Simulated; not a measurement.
# Si2LuPt2, r2SCAN: a self-consistent calculation at fixed positions

Program: an electronic-structure code (development build), plane waves with its own PAW datasets. The cell is a known structure type with other elements put in, at an estimated volume. It was generated, and needn't be a real material.

## Input

Lengths are in Å, energies in eV and positions fractional. Keys for the starting density, mixing and convergence are left out.

```yaml
crystal:
  lattice:
    - [0.0, 4.104809, 0.0]
    - [4.104809, 0.0, 0.0]
    - [2.052404, 2.052404, -5.037487]
  atoms:
    - { symbol: Si, position: [0.362, 0.362, 0.276] }
    - { symbol: Si, position: [0.638, 0.638, 0.724] }
    - { symbol: Lu, position: [0.0, 0.0, 0.0] }
    - { symbol: Pt, position: [0.75, 0.25, 0.5] }
    - { symbol: Pt, position: [0.25, 0.75, 0.5] }
kpoints:
  mp_grid: { grid: [5, 5, 4], shift: [0.0, 0.0, 0.5] }
magnetization:
  spin_polarized: false
scf:
  occupations: { method: fermi_dirac, width: 0.1186 }
  lower_state_search: "off"
hamiltonian:
  pseudopotentials: { kind: paw }
  xc: r2scan
basis:
  ecutwfc: 500
```

## Result

- Free energy: -41099.6801 eV per cell, -8219.9360 eV per atom (its zero depends on the PAW datasets)
- Energy extrapolated to zero smearing: -41099.6215 eV per cell
- Valence electrons: 69
- k-points at the start of the run: 30
- Spin: not polarised

Electrons near each atom are the smooth valence density's integral over a sphere (radii in Å: Si 1.40, Lu 1.40, Pt 1.40). The spheres may overlap, only waves up to 11 Å⁻¹ are summed, and the values aren't ionic charges.

| Atom | Electrons |
|---|---|
| Si 1 | 4.06 |
| Si 2 | 4.06 |
| Lu 3 | 22.73 |
| Pt 4 | 17.52 |
| Pt 5 | 17.52 |

Long-wave Fourier components of the smooth valence density, as its integral over the cell times exp(-iG·r), in electrons:

| h k l | d, Å | Re | Im |
|---|---|---|---|
| 0 0 1 | 5.037 | -9.29 | 0.00 |
| 0 1 0 | 3.801 | 16.9 | 0.00 |
| 0 1 1 | 3.801 | 16.9 | 0.00 |
| 1 0 0 | 3.801 | 16.9 | 0.00 |
| 1 0 1 | 3.801 | 16.9 | 0.00 |
| 1 -1 0 | 2.902 | -2.48 | 0.00 |
| 1 1 1 | 2.902 | -2.48 | 0.00 |
| 0 1 2 | 2.599 | 16.7 | 0.00 |
| 0 1 -1 | 2.599 | 16.7 | 0.00 |
| 1 0 2 | 2.599 | 16.7 | 0.00 |
| 1 0 -1 | 2.599 | 16.7 | 0.00 |
| 0 0 2 | 2.519 | 32.1 | 0.00 |
| 1 1 0 | 2.515 | 33.1 | 0.00 |
| 1 1 2 | 2.515 | 33.1 | 0.00 |

This state isn't known to be the ground state.
